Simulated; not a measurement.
# Si2Ti6Ru, r2SCAN: a self-consistent calculation at fixed positions

Program: an electronic-structure code (development build), plane waves with its own PAW datasets. The cell is a known structure type with other elements put in, at an estimated volume. It was generated, and needn't be a real material.

## Input

Lengths are in Å, energies in eV and positions fractional. Keys for the starting density, mixing and convergence are left out.

```yaml
crystal:
  lattice:
    - [3.468494, 6.007606, 0.0]
    - [-3.468494, 6.007606, 0.0]
    - [0.0, 0.0, 3.404198]
  atoms:
    - { symbol: Si, position: [0.3333, 0.3334, 0.5] }
    - { symbol: Si, position: [0.6667, 0.6666, 0.5] }
    - { symbol: Ti, position: [0.5996, 0.4004, 0.0] }
    - { symbol: Ti, position: [0.4004, 0.0, 0.0] }
    - { symbol: Ti, position: [0.0, 0.5996, 0.0] }
    - { symbol: Ti, position: [0.2418, 0.7582, 0.5] }
    - { symbol: Ti, position: [0.7582, 0.0, 0.5] }
    - { symbol: Ti, position: [0.0, 0.2418, 0.5] }
    - { symbol: Ru, position: [0.0, 0.0, 0.0] }
kpoints:
  mp_grid: { grid: [3, 3, 5], shift: [0.0, 0.0, 0.5] }
magnetization:
  spin_polarized: false
scf:
  occupations: { method: gaussian, width: 0.2601 }
  lower_state_search: "off"
hamiltonian:
  pseudopotentials: { kind: paw }
  xc: r2scan
basis:
  ecutwfc: 500
```

## Result

- Free energy: -22199.4228 eV per cell, -2466.6025 eV per atom (its zero depends on the PAW datasets)
- Energy extrapolated to zero smearing: -22199.2421 eV per cell
- Valence electrons: 96
- k-points at the start of the run: 12
- Spin: not polarised

Electrons near each atom are the smooth valence density's integral over a sphere (radii in Å: Si 1.40, Ti 1.40, Ru 1.40). The spheres may overlap, only waves up to 11 Å⁻¹ are summed, and the values aren't ionic charges.

| Atom | Electrons |
|---|---|
| Si 1 | 3.54 |
| Si 2 | 3.54 |
| Ti 3 | 10.87 |
| Ti 4 | 10.87 |
| Ti 5 | 10.87 |
| Ti 6 | 11.26 |
| Ti 7 | 11.26 |
| Ti 8 | 11.26 |
| Ru 9 | 15.93 |

Long-wave Fourier components of the smooth valence density, as its integral over the cell times exp(-iG·r), in electrons:

| h k l | d, Å | Re | Im |
|---|---|---|---|
| 0 1 0 | 6.008 | 16.1 | 0.00 |
| 1 0 0 | 6.008 | 16.1 | 0.00 |
| 1 1 0 | 6.008 | 16.1 | 0.00 |
| 1 2 0 | 3.469 | -3.80 | -1.82 |
| 1 -1 0 | 3.469 | -3.80 | -1.82 |
| 2 1 0 | 3.469 | -3.80 | 1.82 |
| 0 0 1 | 3.404 | 7.70 | 0.00 |
| 0 2 0 | 3.004 | 13.2 | 0.00 |
| 2 0 0 | 3.004 | 13.2 | 0.00 |
| 2 2 0 | 3.004 | 13.2 | 0.00 |
| 0 1 1 | 2.962 | -1.75 | 0.00 |
| 0 1 -1 | 2.962 | -1.75 | 0.00 |
| 1 0 1 | 2.962 | -1.75 | 0.00 |
| 1 0 -1 | 2.962 | -1.75 | 0.00 |

This state isn't known to be the ground state.
